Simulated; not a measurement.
# Cl2F6Rb2Sb2, LDA with spin-orbit coupling: a self-consistent calculation at fixed positions

Program: an electronic-structure code (development build), plane waves with its own PAW datasets. The cell is a known structure type with other elements put in, then strained and with its atoms displaced. It was generated, and needn't be a real material.

## Input

Lengths are in Å, energies in eV and positions fractional. Keys for the starting density, mixing and convergence are left out.

```yaml
crystal:
  lattice:
    - [7.495074, 0.051437, 0.005925]
    - [-0.992505, 4.18153, -0.00943]
    - [-2.961519, -2.372287, 7.864866]
  atoms:
    - { symbol: Cl, position: [0.770478, 0.430017, 0.064308] }
    - { symbol: Cl, position: [0.228301, 0.556755, 0.922956] }
    - { symbol: F, position: [0.429746, 0.385624, 0.307255] }
    - { symbol: F, position: [0.569034, 0.580204, 0.672687] }
    - { symbol: Rb, position: [0.687166, 0.008312, 0.346378] }
    - { symbol: Rb, position: [0.309822, 0.003132, 0.65675] }
    - { symbol: Sb, position: [0.155702, 0.30126, 0.207659] }
    - { symbol: Sb, position: [0.826348, 0.671821, 0.775313] }
    - { symbol: F, position: [0.128535, 0.291328, 0.411872] }
    - { symbol: F, position: [0.867464, 0.682444, 0.572353] }
    - { symbol: F, position: [0.231893, 0.764201, 0.30521] }
    - { symbol: F, position: [0.759757, 0.235421, 0.696141] }
kpoints:
  mp_grid: { grid: [3, 5, 3], shift: [0.0, 0.5, 0.5] }
magnetization:
  noncollinear: true
  spin_orbit: true
scf:
  occupations: { method: gaussian, width: 0.067 }
hamiltonian:
  pseudopotentials: { kind: paw_fr }
  xc: lda
basis:
  ecutwfc: 420
```

## Result

- Free energy: -25877.7779 eV per cell, -2156.4815 eV per atom (its zero depends on the PAW datasets)
- Energy extrapolated to zero smearing: -25877.7779 eV per cell
- Valence electrons: 104
- k-points at the start of the run: 23
- Spin: spinor wavefunctions, with every site's spin moment under 0.01 μB

Electrons near each atom are the smooth valence density's integral over a sphere (radii in Å: Cl 1.28, F 0.96, Rb 1.40, Sb 1.40). The spheres may overlap, only waves up to 11 Å⁻¹ are summed, and the values aren't ionic charges.

| Atom | Electrons |
|---|---|
| Cl 1 | 6.15 |
| Cl 2 | 6.15 |
| F 3 | 6.77 |
| F 4 | 6.85 |
| Rb 5 | 7.45 |
| Rb 6 | 7.44 |
| Sb 7 | 13.78 |
| Sb 8 | 14.36 |
| F 9 | 6.75 |
| F 10 | 6.74 |
| F 11 | 6.75 |
| F 12 | 6.84 |

Long-wave Fourier components of the smooth valence density, as its integral over the cell times exp(-iG·r), in electrons:

| h k l | d, Å | Re | Im |
|---|---|---|---|
| 0 0 1 | 7.862 | -13.3 | -0.09 |
| 1 0 0 | 6.696 | 7.53 | 0.77 |
| 1 0 -1 | 6.551 | 31.5 | -0.10 |
| 1 0 1 | 4.317 | -22.8 | -2.47 |
| 1 0 -2 | 4.201 | -5.86 | 0.52 |
| 0 1 -1 | 4.080 | 12.6 | 1.38 |
| 1 -1 0 | 4.041 | 8.89 | -2.34 |
| 0 1 0 | 4.010 | -18.8 | -2.85 |
| 0 0 2 | 3.931 | -27.8 | -1.69 |
| 1 -1 1 | 3.669 | 16.8 | 1.15 |
| 2 0 -1 | 3.651 | 17.6 | 2.30 |
| 1 -1 -1 | 3.524 | -25.7 | 2.62 |
| 2 0 0 | 3.348 | -28.1 | -1.70 |
| 0 1 -2 | 3.328 | 4.71 | 0.03 |

This state isn't known to be the ground state.
